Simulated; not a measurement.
# NaBeMo3, r2SCAN: a self-consistent calculation at fixed positions

Program: an electronic-structure code (development build), plane waves with its own PAW datasets. The cell is a known structure type with other elements put in, at an estimated volume. It was generated, and needn't be a real material.

## Input

Lengths are in Å, energies in eV and positions fractional. Keys for the starting density, mixing and convergence are left out.

```yaml
crystal:
  lattice:
    - [3.792324, 0.0, 0.0]
    - [0.0, 3.792324, 0.0]
    - [0.0, 0.0, 3.792324]
  atoms:
    - { symbol: Na, position: [0.5, 0.5, 0.5] }
    - { symbol: Be, position: [0.0, 0.0, 0.0] }
    - { symbol: Mo, position: [0.0, 0.0, 0.5] }
    - { symbol: Mo, position: [0.5, 0.0, 0.0] }
    - { symbol: Mo, position: [0.0, 0.5, 0.0] }
kpoints:
  mp_grid: { grid: [5, 5, 5], shift: [0.5, 0.5, 0.5] }
magnetization:
  spin_polarized: false
scf:
  occupations: { method: fermi_dirac }
  lower_state_search: "off"
hamiltonian:
  pseudopotentials: { kind: paw }
  xc: r2scan
basis:
  ecutwfc: 500
```

## Result

- Free energy: -16471.8537 eV per cell, -3294.3707 eV per atom (its zero depends on the PAW datasets)
- Energy extrapolated to zero smearing: -16471.8109 eV per cell
- Valence electrons: 53
- k-points at the start of the run: 10
- Spin: not polarised

Electrons near each atom are the smooth valence density's integral over a sphere (radii in Å: Na 1.40, Be 1.31, Mo 1.40). The spheres may overlap, only waves up to 11 Å⁻¹ are summed, and the values aren't ionic charges.

| Atom | Electrons |
|---|---|
| Na 1 | 9.37 |
| Be 2 | 7.00 |
| Mo 3 | 13.65 |
| Mo 4 | 13.65 |
| Mo 5 | 13.65 |

Long-wave Fourier components of the smooth valence density, as its integral over the cell times exp(-iG·r), in electrons:

| h k l | d, Å | Re | Im |
|---|---|---|---|
| 0 0 1 | 3.792 | 3.41 | 0.00 |
| 0 1 0 | 3.792 | 3.41 | 0.00 |
| 1 0 0 | 3.792 | 3.41 | 0.00 |
| 0 1 1 | 2.682 | 0.14 | 0.00 |
| 0 1 -1 | 2.682 | 0.14 | 0.00 |
| 1 0 1 | 2.682 | 0.14 | 0.00 |
| 1 0 -1 | 2.682 | 0.14 | 0.00 |
| 1 1 0 | 2.682 | 0.14 | 0.00 |
| 1 -1 0 | 2.682 | 0.14 | 0.00 |
| 1 1 1 | 2.189 | -20.7 | 0.00 |
| 1 1 -1 | 2.189 | -20.7 | 0.00 |
| 1 -1 1 | 2.189 | -20.7 | 0.00 |
| 1 -1 -1 | 2.189 | -20.7 | 0.00 |
| 0 0 2 | 1.896 | 17.0 | 0.00 |

This state isn't known to be the ground state.
